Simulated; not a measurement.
# Bi2Li6, PBE: a self-consistent calculation at fixed positions

Program: an electronic-structure code (development build), plane waves with its own PAW datasets. The cell is a known structure type with other elements put in, at an estimated volume. It was generated, and needn't be a real material.

## Input

Lengths are in Å, energies in eV and positions fractional. Keys for the starting density, mixing and convergence are left out.

```yaml
crystal:
  lattice:
    - [4.877451, 0.0, 0.0]
    - [-2.438725, 4.224, 0.0]
    - [0.0, 0.0, 8.643867]
  atoms:
    - { symbol: Bi, position: [0.3333, 0.6667, 0.25] }
    - { symbol: Bi, position: [0.6666, 0.3333, 0.75] }
    - { symbol: Li, position: [0.0, 0.0, 0.25] }
    - { symbol: Li, position: [0.0, 0.0, 0.75] }
    - { symbol: Li, position: [0.3333, 0.6667, 0.583] }
    - { symbol: Li, position: [0.6666, 0.3333, 0.083] }
    - { symbol: Li, position: [0.3333, 0.6667, 0.917] }
    - { symbol: Li, position: [0.6667, 0.3334, 0.417] }
kpoints:
  mp_grid: { grid: [4, 4, 2], shift: [0.0, 0.0, 0.5] }
magnetization:
  spin_polarized: false
scf:
  occupations: { method: fermi_dirac }
  lower_state_search: "off"
hamiltonian:
  pseudopotentials: { kind: paw }
  xc: pbe
basis:
  ecutwfc: 420
```

## Result

- Free energy: -26025.4337 eV per cell, -3253.1792 eV per atom (its zero depends on the PAW datasets)
- Energy extrapolated to zero smearing: -26025.4330 eV per cell
- Valence electrons: 48
- k-points at the start of the run: 16
- Spin: not polarised

Electrons near each atom are the smooth valence density's integral over a sphere (radii in Å: Bi 1.40, Li 1.40). The spheres may overlap, only waves up to 11 Å⁻¹ are summed, and the values aren't ionic charges.

| Atom | Electrons |
|---|---|
| Bi 1 | 12.99 |
| Bi 2 | 12.99 |
| Li 3 | 2.62 |
| Li 4 | 2.62 |
| Li 5 | 2.51 |
| Li 6 | 2.51 |
| Li 7 | 2.51 |
| Li 8 | 2.51 |

Long-wave Fourier components of the smooth valence density, as the integral over the cell of the density times exp(-iG·r), in electrons:

| h k l | d, Å | Re | Im |
|---|---|---|---|
| 0 0 2 | 4.322 | -21.8 | 0.00 |
| 0 1 0 | 4.224 | -10.7 | 0.00 |
| 1 0 0 | 4.224 | -10.7 | 0.00 |
| 1 -1 0 | 4.224 | -10.7 | 0.00 |
| 0 1 1 | 3.795 | 13.6 | 0.00 |
| 0 1 -1 | 3.795 | -13.6 | 0.00 |
| 1 0 1 | 3.795 | -13.6 | -0.01 |
| 1 0 -1 | 3.795 | 13.6 | 0.00 |
| 1 -1 1 | 3.795 | 13.6 | 0.00 |
| 1 -1 -1 | 3.795 | -13.6 | 0.00 |
| 0 1 2 | 3.021 | 2.40 | 0.00 |
| 0 1 -2 | 3.021 | 2.40 | 0.00 |
| 1 0 2 | 3.021 | 2.40 | 0.00 |
| 1 0 -2 | 3.021 | 2.40 | 0.00 |

This state isn't known to be the ground state.
